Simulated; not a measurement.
# B6Si, RPBE: a self-consistent calculation at fixed positions

Program: an electronic-structure code (development build), plane waves with its own PAW datasets. The cell is strained, with displaced atoms. It was generated, and needn't be a real material.

## Input

Lengths are in Å, energies in eV and positions fractional. Keys for the starting density, mixing and convergence are left out.

```yaml
crystal:
  lattice:
    - [4.175277, 0.069876, -0.025755]
    - [0.069876, 4.24466, -0.063275]
    - [-0.025755, -0.063275, 4.177885]
  atoms:
    - { symbol: B, position: [0.214038, 0.459966, 0.484231] }
    - { symbol: B, position: [0.486708, 0.231993, 0.496261] }
    - { symbol: B, position: [0.784122, 0.497242, 0.500472] }
    - { symbol: B, position: [0.525043, 0.786909, 0.513875] }
    - { symbol: B, position: [0.50166, 0.513061, 0.215798] }
    - { symbol: B, position: [0.501413, 0.495746, 0.772861] }
    - { symbol: Si, position: [0.955878, 0.032197, 0.998386] }
kpoints:
  mp_grid: { grid: [4, 4, 4], shift: [0.5, 0.0, 0.0] }
magnetization:
  spin_polarized: false
scf:
  occupations: { method: fermi_dirac }
  lower_state_search: "off"
hamiltonian:
  pseudopotentials: { kind: paw }
  xc: rpbe
basis:
  ecutwfc: 420
```

## Result

- Free energy: -1575.9117 eV per cell, -225.1302 eV per atom (its zero depends on the PAW datasets)
- Energy extrapolated to zero smearing: -1575.9100 eV per cell
- Valence electrons: 22
- k-points at the start of the run: 32
- Spin: not polarised

Electrons near each atom are the smooth valence density's integral over a sphere (radii in Å: B 1.15, Si 1.40). The spheres may overlap, only waves up to 11 Å⁻¹ are summed, and the values aren't ionic charges.

| Atom | Electrons |
|---|---|
| B 1 | 3.69 |
| B 2 | 3.90 |
| B 3 | 3.75 |
| B 4 | 3.47 |
| B 5 | 3.60 |
| B 6 | 3.73 |
| Si 7 | 2.42 |

Long-wave Fourier components of the smooth valence density, as its integral over the cell times exp(-iG·r), in electrons:

| h k l | d, Å | Re | Im |
|---|---|---|---|
| 0 1 0 | 4.242 | -5.72 | -0.87 |
| 0 0 1 | 4.176 | -5.66 | -0.02 |
| 1 0 0 | 4.173 | -5.54 | 0.68 |
| 1 1 0 | 3.025 | 2.07 | -0.08 |
| 0 1 -1 | 3.021 | 2.78 | 0.18 |
| 1 0 -1 | 2.969 | 2.66 | 0.26 |
| 1 0 1 | 2.935 | 2.29 | -0.03 |
| 0 1 1 | 2.933 | 2.54 | 0.46 |
| 1 -1 0 | 2.927 | 3.04 | 0.39 |
| 1 1 -1 | 2.485 | 1.97 | -0.04 |
| 1 1 1 | 2.416 | 1.94 | 0.06 |
| 1 -1 1 | 2.411 | 0.93 | 0.21 |
| 1 -1 -1 | 2.383 | 0.68 | 0.15 |
| 0 2 0 | 2.121 | 1.42 | 0.42 |

This state isn't known to be the ground state.
